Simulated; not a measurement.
# GdSr11S12, LDA +U: a self-consistent calculation at fixed positions

Program: an electronic-structure code (development build), plane waves with its own PAW datasets. The cell is a crystal's, with a point defect. It was generated, and needn't be a real material.

## Input

Lengths are in Å, energies in eV and positions fractional. Keys for the starting density, mixing and convergence are left out.

```yaml
crystal:
  lattice:
    - [0.0, 5.98060304, 5.98060304]
    - [5.98060304, 0.0, 5.98060304]
    - [8.97090457, 8.97090457, 0.0]
  atoms:
    - { symbol: Gd, position: [0.0, 0.0, 0.0], spin: 7.0 }
    - { symbol: Sr, position: [0.0, 0.0, 0.333333333] }
    - { symbol: Sr, position: [0.0, 0.0, 0.666666667] }
    - { symbol: Sr, position: [0.0, 0.5, 0.0] }
    - { symbol: Sr, position: [0.0, 0.5, 0.333333333] }
    - { symbol: Sr, position: [0.0, 0.5, 0.666666667] }
    - { symbol: Sr, position: [0.5, 0.0, 0.0] }
    - { symbol: Sr, position: [0.5, 0.0, 0.333333333] }
    - { symbol: Sr, position: [0.5, 0.0, 0.666666667] }
    - { symbol: Sr, position: [0.5, 0.5, 0.0] }
    - { symbol: Sr, position: [0.5, 0.5, 0.333333333] }
    - { symbol: Sr, position: [0.5, 0.5, 0.666666667] }
    - { symbol: S, position: [0.25, 0.25, 0.166666667] }
    - { symbol: S, position: [0.25, 0.25, 0.5] }
    - { symbol: S, position: [0.25, 0.25, 0.833333333] }
    - { symbol: S, position: [0.25, 0.75, 0.166666667] }
    - { symbol: S, position: [0.25, 0.75, 0.5] }
    - { symbol: S, position: [0.25, 0.75, 0.833333333] }
    - { symbol: S, position: [0.75, 0.25, 0.166666667] }
    - { symbol: S, position: [0.75, 0.25, 0.5] }
    - { symbol: S, position: [0.75, 0.25, 0.833333333] }
    - { symbol: S, position: [0.75, 0.75, 0.166666667] }
    - { symbol: S, position: [0.75, 0.75, 0.5] }
    - { symbol: S, position: [0.75, 0.75, 0.833333333] }
kpoints:
  mp_grid: { grid: [3, 3, 2], shift: [0.5, 0.5, 0.0] }
magnetization:
  spin_polarized: true
scf:
  occupations: { method: fermi_dirac, width: 0.0308 }
hamiltonian:
  pseudopotentials: { kind: paw }
  xc: lda
  hubbard:
    projectors: all-electron-ortho-atomic
    sites: [{ species: Gd, l: f, u_eff: 6.76 }]
basis:
  ecutwfc: 420
total_charge: 1
```

## Result

- Free energy: -57509.4972 eV per cell, -2396.2291 eV per atom (its zero depends on the PAW datasets)
- Energy extrapolated to zero smearing: -57509.4972 eV per cell
- Valence electrons: 199
- k-points at the start of the run: 8
- Spin: collinear
- Total spin moment of the cell: about 7.0 μB

Electrons near each atom are the smooth valence density's integral over a sphere (radii in Å: Gd 1.40, Sr 1.40, S 1.32). The spheres may overlap, only waves up to 11 Å⁻¹ are summed, and the values aren't ionic charges. The spin moments are the program's own, from other spheres that don't overlap.

| Atom | Electrons | Spin moment, μB |
|---|---|---|
| Gd 1 | 15.44 | 7.03 |
| Sr 2 | 8.05 | 0.00 |
| Sr 3 | 8.05 | 0.00 |
| Sr 4 | 8.05 | 0.00 |
| Sr 5 | 8.05 | 0.00 |
| Sr 6 | 8.05 | 0.00 |
| Sr 7 | 8.05 | 0.00 |
| Sr 8 | 8.05 | 0.00 |
| Sr 9 | 8.05 | 0.00 |
| Sr 10 | 8.05 | 0.00 |
| Sr 11 | 8.04 | 0.00 |
| Sr 12 | 8.04 | 0.00 |
| S 13 | 5.32 | 0.00 |
| S 14 | 5.32 | 0.00 |
| S 15 | 5.31 | -0.02 |
| S 16 | 5.31 | -0.02 |
| S 17 | 5.32 | 0.00 |
| S 18 | 5.31 | -0.02 |
| S 19 | 5.31 | -0.02 |
| S 20 | 5.32 | 0.00 |
| S 21 | 5.31 | -0.02 |
| S 22 | 5.31 | -0.02 |
| S 23 | 5.32 | 0.00 |
| S 24 | 5.32 | 0.00 |

Eigenvalues of the Hubbard occupation matrices (spin up; spin down):

- Gd 1 4f: 1.00 1.00 1.00 1.00 1.00 1.00 1.00; 0.00 0.00 0.00 0.00 0.01 0.01 0.01

Long-wave Fourier components of the smooth valence density, as its integral over the cell times exp(-iG·r), in electrons:

| h k l | d, Å | Re | Im |
|---|---|---|---|
| 0 0 1 | 10.359 | 7.60 | 0.00 |
| 1 1 1 | 7.325 | 7.42 | 0.00 |
| 0 1 1 | 6.906 | 7.29 | 0.00 |
| 1 0 1 | 6.906 | 7.29 | 0.00 |
| 0 1 0 | 6.906 | 7.41 | 0.00 |
| 1 0 0 | 6.906 | 7.41 | 0.00 |
| 1 1 2 | 5.981 | 7.27 | 0.00 |
| 1 1 0 | 5.981 | 7.06 | 0.00 |
| 0 0 2 | 5.179 | 7.18 | 0.00 |
| 0 1 2 | 5.025 | 6.79 | 0.00 |
| 1 0 2 | 5.025 | 6.79 | 0.00 |
| 1 0 -1 | 5.025 | 7.00 | 0.00 |
| 0 1 -1 | 5.025 | 7.00 | 0.00 |
| 1 1 3 | 4.229 | 6.62 | 0.00 |

This state isn't known to be the ground state.
